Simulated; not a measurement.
# F6NaRb2Bi, PBE: a self-consistent calculation at fixed positions

Program: an electronic-structure code (development build), plane waves with its own PAW datasets. The cell is a known structure type with other elements put in, then strained and with its atoms displaced. It was generated, and needn't be a real material.

## Input

Lengths are in Å, energies in eV and positions fractional. Keys for the starting density, mixing and convergence are left out.

```yaml
crystal:
  lattice:
    - [0.037654, 4.45716, 4.647193]
    - [4.245972, 0.234398, 4.450449]
    - [4.477134, 4.491578, 0.003236]
  atoms:
    - { symbol: F, position: [0.762871, 0.217998, 0.244866] }
    - { symbol: F, position: [0.220211, 0.776722, 0.262463] }
    - { symbol: F, position: [0.238304, 0.777376, 0.756888] }
    - { symbol: F, position: [0.753398, 0.241716, 0.765167] }
    - { symbol: F, position: [0.221534, 0.218736, 0.810283] }
    - { symbol: F, position: [0.751086, 0.7772, 0.243772] }
    - { symbol: Na, position: [0.490112, 0.496892, 0.492405] }
    - { symbol: Rb, position: [0.243753, 0.234957, 0.265661] }
    - { symbol: Rb, position: [0.76285, 0.775582, 0.727249] }
    - { symbol: Bi, position: [0.998561, 0.988966, 0.99815] }
kpoints:
  mp_grid: { grid: [4, 4, 4], shift: [0.5, 0.0, 0.5] }
magnetization:
  spin_polarized: false
scf:
  occupations: { method: fermi_dirac, width: 0.017 }
  lower_state_search: "off"
hamiltonian:
  pseudopotentials: { kind: paw }
  xc: pbe
basis:
  ecutwfc: 420
```

## Result

- Free energy: -25275.3522 eV per cell, -2527.5352 eV per atom (its zero depends on the PAW datasets)
- Energy extrapolated to zero smearing: -25275.3522 eV per cell
- Valence electrons: 84
- k-points at the start of the run: 32
- Spin: not polarised

Electrons near each atom are the smooth valence density's integral over a sphere (radii in Å: F 0.96, Na 1.40, Rb 1.40, Bi 1.40). The spheres may overlap, only waves up to 11 Å⁻¹ are summed, and the values aren't ionic charges.

| Atom | Electrons |
|---|---|
| F 1 | 6.76 |
| F 2 | 6.74 |
| F 3 | 6.78 |
| F 4 | 6.74 |
| F 5 | 6.74 |
| F 6 | 6.74 |
| Na 7 | 8.39 |
| Rb 8 | 7.46 |
| Rb 9 | 7.46 |
| Bi 10 | 13.29 |

Long-wave Fourier components of the smooth valence density, as its integral over the cell times exp(-iG·r), in electrons:

| h k l | d, Å | Re | Im |
|---|---|---|---|
| 1 1 1 | 5.201 | 5.64 | -0.01 |
| 0 0 1 | 5.197 | 5.37 | -0.81 |
| 1 0 0 | 5.130 | 8.00 | -0.17 |
| 0 1 0 | 4.839 | 11.2 | 0.58 |
| 1 1 0 | 4.540 | 19.6 | 1.36 |
| 1 0 1 | 4.347 | 18.8 | -0.12 |
| 0 1 1 | 4.333 | 18.8 | -2.47 |
| 2 1 1 | 3.216 | 12.8 | 1.28 |
| 1 0 -1 | 3.209 | 13.4 | -1.17 |
| 1 1 2 | 3.171 | 12.4 | 0.96 |
| 0 1 -1 | 3.069 | 12.9 | -2.16 |
| 1 2 1 | 3.066 | 12.7 | 0.84 |
| 1 -1 0 | 2.976 | 12.3 | -0.61 |
| 2 1 0 | 2.770 | -4.04 | -0.74 |

This state isn't known to be the ground state.
